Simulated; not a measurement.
# Cr2Cu2S4Cs2, LDA +U: a self-consistent calculation at fixed positions

Program: an electronic-structure code (development build), plane waves with its own PAW datasets. The cell is a known structure type with other elements put in, at an estimated volume. It was generated, and needn't be a real material.

## Input

Lengths are in Å, energies in eV and positions fractional. Keys for the starting density, mixing and convergence are left out.

```yaml
crystal:
  lattice:
    - [6.30809275, 0.0, 0.0]
    - [3.15404637, -6.73372333, 0.0]
    - [0.0, 0.0, -5.78453368]
  atoms:
    - { symbol: Cr, position: [0.75, 0.0, 0.5], spin: 3.0 }
    - { symbol: Cr, position: [0.25, 0.0, 0.5], spin: -3.0 }
    - { symbol: Cu, position: [0.5, 0.0, 0.0], spin: 1.0 }
    - { symbol: Cu, position: [0.0, 0.0, 0.0], spin: -1.0 }
    - { symbol: S, position: [0.6087, 0.7826, 0.7119], spin: 0.0 }
    - { symbol: S, position: [0.8913, 0.2174, 0.7119], spin: 0.0 }
    - { symbol: S, position: [0.3913, 0.2174, 0.2881], spin: 0.0 }
    - { symbol: S, position: [0.1087, 0.7826, 0.2881], spin: 0.0 }
    - { symbol: Cs, position: [0.25, 0.5, 0.7719], spin: 0.0 }
    - { symbol: Cs, position: [0.75, 0.5, 0.2281], spin: 0.0 }
kpoints:
  mp_grid: { grid: [3, 3, 3], shift: [0.0, 0.0, 0.0] }
magnetization:
  spin_polarized: true
  magnetic_field: -14.09
scf:
  occupations: { method: gaussian, width: 0.2177 }
hamiltonian:
  pseudopotentials: { kind: paw }
  xc: lda
  hubbard:
    projectors: all-electron-ortho-atomic
    sites:
      - { species: Cr, l: d, u_eff: 2.87 }
      - { species: Cu, l: d, u_eff: 3.89 }
basis:
  ecutwfc: 420
```

## Result

- Free energy: -34246.7079 eV per cell, -3424.6708 eV per atom (its zero depends on the PAW datasets)
- Energy extrapolated to zero smearing: -34246.7028 eV per cell
- Valence electrons: 108
- k-points at the start of the run: 10
- Spin: collinear
- Total spin moment of the cell: about 0.0 μB

Electrons near each atom are the smooth valence density's integral over a sphere (radii in Å: Cr 1.40, Cu 1.40, S 1.32, Cs 1.40). The spheres may overlap, only waves up to 11 Å⁻¹ are summed, and the values aren't ionic charges. The spin moments are the program's own, from other spheres that don't overlap.

| Atom | Electrons | Spin moment, μB |
|---|---|---|
| Cr 1 | 13.07 | 3.35 |
| Cr 2 | 13.07 | -3.35 |
| Cu 3 | 18.58 | 0.00 |
| Cu 4 | 18.58 | 0.00 |
| S 5 | 5.37 | 0.00 |
| S 6 | 5.37 | 0.00 |
| S 7 | 5.37 | 0.00 |
| S 8 | 5.37 | 0.00 |
| Cs 9 | 6.70 | 0.00 |
| Cs 10 | 6.70 | 0.00 |

Long-wave Fourier components of the smooth valence density, as its integral over the cell times exp(-iG·r), in electrons:

| h k l | d, Å | Re | Im |
|---|---|---|---|
| 0 1 0 | 6.734 | 51.3 | 0.00 |
| 0 0 1 | 5.785 | 7.59 | 0.00 |
| 0 1 1 | 4.388 | 8.41 | 0.00 |
| 0 1 -1 | 4.388 | 8.41 | 0.00 |
| 1 1 1 | 4.065 | 0.21 | 0.00 |
| 1 1 -1 | 4.065 | -0.21 | 0.00 |
| 1 0 1 | 4.065 | -0.21 | 0.00 |
| 1 0 -1 | 4.065 | 0.21 | 0.00 |
| 0 2 0 | 3.367 | 46.4 | 0.00 |
| 2 1 0 | 3.154 | 28.4 | 0.00 |
| 1 2 1 | 3.091 | 15.8 | 0.00 |
| 1 2 -1 | 3.091 | -15.8 | 0.00 |
| 1 -1 1 | 3.091 | -15.8 | 0.00 |
| 1 -1 -1 | 3.091 | 15.8 | 0.00 |

This state isn't known to be the ground state.
